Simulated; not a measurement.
# Os2Ga2Y, r2SCAN: a self-consistent calculation at fixed positions

Program: an electronic-structure code (development build), plane waves with its own PAW datasets. The cell is a known structure type with other elements put in, at an estimated volume. It was generated, and needn't be a real material.

## Input

Lengths are in Å, energies in eV and positions fractional. Keys for the starting density, mixing and convergence are left out.

```yaml
crystal:
  lattice:
    - [0.0, 4.196614, 0.0]
    - [4.196614, 0.0, 0.0]
    - [2.098307, 2.098307, -5.026992]
  atoms:
    - { symbol: Os, position: [0.75, 0.25, 0.5] }
    - { symbol: Os, position: [0.25, 0.75, 0.5] }
    - { symbol: Ga, position: [0.375, 0.375, 0.25] }
    - { symbol: Ga, position: [0.625, 0.625, 0.75] }
    - { symbol: "Y", position: [0.0, 0.0, 0.0] }
kpoints:
  mp_grid: { grid: [5, 5, 4], shift: [0.5, 0.5, 0.5] }
magnetization:
  spin_polarized: false
scf:
  occupations: { method: fermi_dirac }
  lower_state_search: "off"
hamiltonian:
  pseudopotentials: { kind: paw }
  xc: r2scan
basis:
  ecutwfc: 500
```

## Result

- Free energy: -34236.6682 eV per cell, -6847.3336 eV per atom (its zero depends on the PAW datasets)
- Energy extrapolated to zero smearing: -34236.5983 eV per cell
- Valence electrons: 69
- k-points at the start of the run: 30
- Spin: not polarised

Electrons near each atom are the smooth valence density's integral over a sphere (radii in Å: Os 1.40, Ga 1.40, Y 1.40). The spheres may overlap, only waves up to 11 Å⁻¹ are summed, and the values aren't ionic charges.

| Atom | Electrons |
|---|---|
| Os 1 | 15.04 |
| Os 2 | 15.04 |
| Ga 3 | 12.80 |
| Ga 4 | 12.80 |
| Y 5 | 8.74 |

Long-wave Fourier components of the smooth valence density, as its integral over the cell times exp(-iG·r), in electrons:

| h k l | d, Å | Re | Im |
|---|---|---|---|
| 0 0 1 | 5.027 | -18.0 | 0.00 |
| 0 1 0 | 3.873 | -7.87 | 0.00 |
| 0 1 1 | 3.873 | -7.87 | 0.00 |
| 1 0 0 | 3.873 | -7.87 | 0.00 |
| 1 0 1 | 3.873 | -7.87 | 0.00 |
| 1 1 1 | 2.967 | 5.26 | 0.00 |
| 1 -1 0 | 2.967 | 5.26 | 0.00 |
| 0 1 2 | 2.619 | 16.3 | 0.00 |
| 0 1 -1 | 2.619 | 16.3 | 0.00 |
| 1 0 2 | 2.619 | 16.3 | 0.00 |
| 1 0 -1 | 2.619 | 16.3 | 0.00 |
| 1 1 0 | 2.555 | 19.3 | 0.00 |
| 1 1 2 | 2.555 | 19.3 | 0.00 |
| 1 -1 1 | 2.555 | 19.3 | 0.00 |

This state isn't known to be the ground state.
